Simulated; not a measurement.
# W3Mo, r2SCAN: a self-consistent calculation at fixed positions

Program: an electronic-structure code (development build), plane waves with its own PAW datasets. The cell is a crystal's, with a point defect. It was generated, and needn't be a real material.

## Input

Lengths are in Å, energies in eV and positions fractional. Keys for the starting density, mixing and convergence are left out.

```yaml
crystal:
  lattice:
    - [7.213444, 0.001066, -1.8e-05]
    - [0.0011, 7.444321, 0.001814]
    - [-1.0e-05, 0.000925, 3.798332]
  atoms:
    - { symbol: W, position: [0.219282, 0.039852, 0.066146] }
    - { symbol: W, position: [0.225743, 0.545947, 0.92305] }
    - { symbol: W, position: [0.758574, 0.98194, 0.978512] }
    - { symbol: Mo, position: [0.751776, 0.432354, 0.046995] }
kpoints:
  mp_grid: { grid: [3, 3, 5], shift: [0.0, 0.0, 0.5] }
magnetization:
  spin_polarized: false
scf:
  occupations: { method: fermi_dirac }
  lower_state_search: "off"
hamiltonian:
  pseudopotentials: { kind: paw }
  xc: r2scan
basis:
  ecutwfc: 500
```

## Result

- Free energy: -36129.8549 eV per cell, -9032.4637 eV per atom (its zero depends on the PAW datasets)
- Energy extrapolated to zero smearing: -36129.6158 eV per cell
- Valence electrons: 56
- k-points at the start of the run: 23
- Spin: not polarised

Electrons near each atom are the smooth valence density's integral over a sphere (radii in Å: W 1.40, Mo 1.40). The spheres may overlap, only waves up to 11 Å⁻¹ are summed, and the values aren't ionic charges.

| Atom | Electrons |
|---|---|
| W 1 | 11.60 |
| W 2 | 11.59 |
| W 3 | 11.63 |
| Mo 4 | 11.88 |

Long-wave Fourier components of the smooth valence density, as its integral over the cell times exp(-iG·r), in electrons:

| h k l | d, Å | Re | Im |
|---|---|---|---|
| 0 1 0 | 7.444 | 1.07 | -3.33 |
| 1 0 0 | 7.213 | 5.08 | 0.45 |
| 1 1 0 | 5.181 | 4.79 | 0.67 |
| 1 -1 0 | 5.180 | -2.92 | 0.73 |
| 0 0 1 | 3.798 | 33.8 | -0.94 |
| 0 2 0 | 3.722 | 29.6 | -0.18 |
| 2 0 0 | 3.607 | -33.4 | -4.63 |
| 0 1 1 | 3.384 | -2.06 | -5.75 |
| 0 1 -1 | 3.383 | 3.85 | 1.09 |
| 1 0 -1 | 3.361 | 1.28 | 1.75 |
| 1 0 1 | 3.361 | 5.00 | 1.69 |
| 1 2 0 | 3.308 | -12.9 | -1.43 |
| 1 -2 0 | 3.307 | 18.8 | 1.01 |
| 2 1 0 | 3.246 | -0.23 | 2.30 |

This state isn't known to be the ground state.
